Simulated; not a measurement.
# Ni2La3N3B2, r2SCAN: a self-consistent calculation at fixed positions

Program: an electronic-structure code (development build), plane waves with its own PAW datasets. The cell matches entry 1510743 of the Crystallography Open Database, at 1.037 times its volume per atom.

## Input

Lengths are in Å, energies in eV and positions fractional. Keys for the starting density, mixing and convergence are left out.

```yaml
crystal:
  lattice:
    - [0.0, 3.774918, 0.0]
    - [3.774918, 0.0, 0.0]
    - [1.887459, 1.887459, -10.459457]
  atoms:
    - { symbol: Ni, position: [0.25, 0.75, 0.5] }
    - { symbol: Ni, position: [0.75, 0.25, 0.5] }
    - { symbol: La, position: [0.628, 0.628, 0.744] }
    - { symbol: La, position: [0.372, 0.372, 0.256] }
    - { symbol: "N", position: [0.133, 0.133, 0.734] }
    - { symbol: "N", position: [0.867, 0.867, 0.266] }
    - { symbol: "N", position: [0.5, 0.5, 0.0] }
    - { symbol: La, position: [0.0, 0.0, 0.0] }
    - { symbol: B, position: [0.221, 0.221, 0.558] }
    - { symbol: B, position: [0.779, 0.779, 0.442] }
kpoints:
  mp_grid: { grid: [5, 5, 2], shift: [0.5, 0.5, 0.0] }
magnetization:
  spin_polarized: false
scf:
  occupations: { method: gaussian, width: 0.0522 }
  lower_state_search: "off"
hamiltonian:
  pseudopotentials: { kind: paw }
  xc: r2scan
basis:
  ecutwfc: 500
```

## Result

- Free energy: -31961.1878 eV per cell, -3196.1188 eV per atom (its zero depends on the PAW datasets)
- Energy extrapolated to zero smearing: -31961.1814 eV per cell
- Valence electrons: 90
- k-points at the start of the run: 18
- Spin: not polarised

Electrons near each atom are the smooth valence density's integral over a sphere (radii in Å: Ni 1.38, La 1.40, N 1.02, B 1.15). The spheres may overlap, only waves up to 11 Å⁻¹ are summed, and the values aren't ionic charges.

| Atom | Electrons |
|---|---|
| Ni 1 | 18.44 |
| Ni 2 | 18.44 |
| La 3 | 8.24 |
| La 4 | 8.24 |
| N 5 | 4.74 |
| N 6 | 4.74 |
| N 7 | 4.74 |
| La 8 | 8.19 |
| B 9 | 3.08 |
| B 10 | 3.08 |

Long-wave Fourier components of the smooth valence density, as its integral over the cell times exp(-iG·r), in electrons:

| h k l | d, Å | Re | Im |
|---|---|---|---|
| 0 0 1 | 10.460 | -27.2 | 0.00 |
| 0 0 2 | 5.230 | 24.3 | 0.00 |
| 0 1 0 | 3.715 | -0.19 | 0.00 |
| 0 1 1 | 3.715 | -0.19 | 0.00 |
| 1 0 0 | 3.715 | -0.19 | 0.00 |
| 1 0 1 | 3.715 | -0.19 | 0.00 |
| 0 0 3 | 3.486 | -18.3 | 0.00 |
| 0 1 2 | 3.320 | 0.28 | 0.00 |
| 0 1 -1 | 3.320 | 0.27 | 0.00 |
| 1 0 2 | 3.320 | 0.28 | 0.00 |
| 1 0 -1 | 3.320 | 0.27 | 0.00 |
| 0 1 3 | 2.803 | 3.16 | 0.00 |
| 0 1 -2 | 2.803 | 3.16 | 0.00 |
| 1 0 3 | 2.803 | 3.16 | 0.00 |

This state isn't known to be the ground state.
